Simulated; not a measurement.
# Ge2Co2Nd, LDA with spin-orbit coupling: a self-consistent calculation at fixed positions

Program: an electronic-structure code (development build), plane waves with its own PAW datasets. The cell is a known structure type with other elements put in, at an estimated volume. It was generated, and needn't be a real material.

## Input

Lengths are in Å, energies in eV and positions fractional. Keys for the starting density, mixing and convergence are left out.

```yaml
crystal:
  lattice:
    - [2.110421, 3.65535285, 0.0]
    - [-2.110421, 3.65535285, 0.0]
    - [0.0, 0.0, 6.75492826]
  atoms:
    - { symbol: Ge, position: [0.3333, 0.3334, 0.26545] }
    - { symbol: Ge, position: [0.6667, 0.6666, 0.73455] }
    - { symbol: Co, position: [0.3333, 0.3334, 0.6423], spin: 3, spin_axis: [0.0, 0.0, 1.0] }
    - { symbol: Co, position: [0.6667, 0.6666, 0.3577], spin: 3, spin_axis: [0.0, 0.0, 1.0] }
    - { symbol: Nd, position: [0.0, 0.0, 0.0], spin: 3, spin_axis: [0.0, 0.0, 1.0] }
kpoints:
  mp_grid: { grid: [5, 5, 3], shift: [0.0, 0.0, 0.5] }
magnetization:
  noncollinear: true
  spin_orbit: true
scf:
  occupations: { method: gaussian, width: 0.2902 }
hamiltonian:
  pseudopotentials: { kind: paw_fr }
  xc: lda
basis:
  ecutwfc: 420
```

## Result

- Free energy: -25708.5930 eV per cell, -5141.7186 eV per atom (its zero depends on the PAW datasets)
- Energy extrapolated to zero smearing: -25708.2801 eV per cell
- Valence electrons: 76
- k-points at the start of the run: 24
- Spin: spinor wavefunctions
- Total spin moment of the cell: about (0.0, 0.0, 4.4) μB

Electrons near each atom are the smooth valence density's integral over a sphere (radii in Å: Ge 1.40, Co 1.39, Nd 1.40). The spheres may overlap, only waves up to 11 Å⁻¹ are summed, and the values aren't ionic charges. The spin moments are the program's own, under a smooth weight round each atom that overlaps its neighbours', so an atom can show some of a neighbour's spin and they needn't add up to the total.

| Atom | Electrons | Spin moment (x, y, z), μB |
|---|---|---|
| Ge 1 | 13.09 | 0.00, 0.00, -0.01 |
| Ge 2 | 13.09 | 0.00, 0.00, -0.01 |
| Co 3 | 16.46 | 0.00, 0.00, 0.55 |
| Co 4 | 16.46 | 0.00, 0.00, 0.55 |
| Nd 5 | 11.52 | 0.00, 0.00, 2.93 |

Long-wave Fourier components of the smooth valence density, as its integral over the cell times exp(-iG·r), in electrons:

| h k l | d, Å | Re | Im |
|---|---|---|---|
| 0 0 1 | 6.755 | -10.7 | 0.00 |
| 0 1 0 | 3.655 | -16.3 | 0.00 |
| 1 1 0 | 3.655 | -16.3 | 0.00 |
| 1 0 0 | 3.655 | -16.3 | 0.00 |
| 0 0 2 | 3.377 | -18.5 | 0.00 |
| 0 1 1 | 3.215 | 16.4 | 0.00 |
| 0 1 -1 | 3.215 | 15.9 | 0.00 |
| 1 0 1 | 3.215 | 16.4 | 0.00 |
| 1 0 -1 | 3.215 | 15.9 | 0.00 |
| 1 1 1 | 3.215 | 15.9 | 0.00 |
| 1 1 -1 | 3.215 | 16.4 | 0.00 |
| 0 1 2 | 2.481 | -0.23 | 0.00 |
| 0 1 -2 | 2.481 | 32.0 | 0.00 |
| 1 1 2 | 2.481 | 32.0 | 0.00 |

A later search on this cell and these settings reached a lower state, so the state above isn't the ground state. An open f shell has many self-consistent states, and a run often ends in a higher one.
